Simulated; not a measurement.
# PtCs2Br6, PBE: a self-consistent calculation at fixed positions

Program: an electronic-structure code (development build), plane waves with its own PAW datasets. The cell is a known structure type with other elements put in, then strained and with its atoms displaced. It was generated, and needn't be a real material.

## Input

Lengths are in Å, energies in eV and positions fractional. Keys for the starting density, mixing and convergence are left out.

```yaml
crystal:
  lattice:
    - [0.005991, 5.020943, 5.011686]
    - [5.022398, -0.012784, 5.030461]
    - [5.020905, 5.038224, -0.01129]
  atoms:
    - { symbol: Pt, position: [0.996539, 0.982784, 0.011475] }
    - { symbol: Cs, position: [0.257869, 0.264829, 0.240892] }
    - { symbol: Cs, position: [0.759741, 0.748042, 0.753812] }
    - { symbol: Br, position: [0.744798, 0.260981, 0.244121] }
    - { symbol: Br, position: [0.251657, 0.748313, 0.263139] }
    - { symbol: Br, position: [0.244654, 0.7601, 0.745289] }
    - { symbol: Br, position: [0.739858, 0.25953, 0.755199] }
    - { symbol: Br, position: [0.27059, 0.252879, 0.738934] }
    - { symbol: Br, position: [0.766043, 0.746151, 0.249836] }
kpoints:
  mp_grid: { grid: [3, 3, 3], shift: [0.5, 0.5, 0.0] }
magnetization:
  spin_polarized: false
scf:
  occupations: { method: fermi_dirac }
  lower_state_search: "off"
hamiltonian:
  pseudopotentials: { kind: paw }
  xc: pbe
basis:
  ecutwfc: 420
```

## Result

- Free energy: -40571.7072 eV per cell, -4507.9675 eV per atom (its zero depends on the PAW datasets)
- Energy extrapolated to zero smearing: -40571.6978 eV per cell
- Valence electrons: 78
- k-points at the start of the run: 14
- Spin: not polarised

Electrons near each atom are the smooth valence density's integral over a sphere (radii in Å: Pt 1.40, Cs 1.40, Br 1.40). The spheres may overlap, only waves up to 11 Å⁻¹ are summed, and the values aren't ionic charges.

| Atom | Electrons |
|---|---|
| Pt 1 | 16.94 |
| Cs 2 | 6.73 |
| Cs 3 | 6.72 |
| Br 4 | 6.08 |
| Br 5 | 6.07 |
| Br 6 | 6.12 |
| Br 7 | 6.06 |
| Br 8 | 6.04 |
| Br 9 | 6.20 |

Long-wave Fourier components of the smooth valence density, as its integral over the cell times exp(-iG·r), in electrons:

| h k l | d, Å | Re | Im |
|---|---|---|---|
| 0 1 0 | 5.817 | 14.0 | 1.62 |
| 0 0 1 | 5.815 | 15.3 | -1.05 |
| 1 1 1 | 5.798 | 15.2 | 0.83 |
| 1 0 0 | 5.789 | 15.0 | 0.31 |
| 1 0 1 | 5.036 | 13.0 | -0.11 |
| 1 1 0 | 5.027 | 13.1 | 3.87 |
| 0 1 1 | 5.019 | 13.0 | 0.71 |
| 0 1 -1 | 3.568 | 12.5 | 1.04 |
| 1 1 2 | 3.556 | 12.7 | -0.38 |
| 1 2 1 | 3.554 | 12.4 | 1.56 |
| 1 -1 0 | 3.553 | 12.6 | -3.18 |
| 1 0 -1 | 3.549 | 12.6 | 2.32 |
| 2 1 1 | 3.547 | 12.7 | 1.80 |
| 1 0 2 | 3.041 | 10.6 | -1.32 |

This state isn't known to be the ground state.
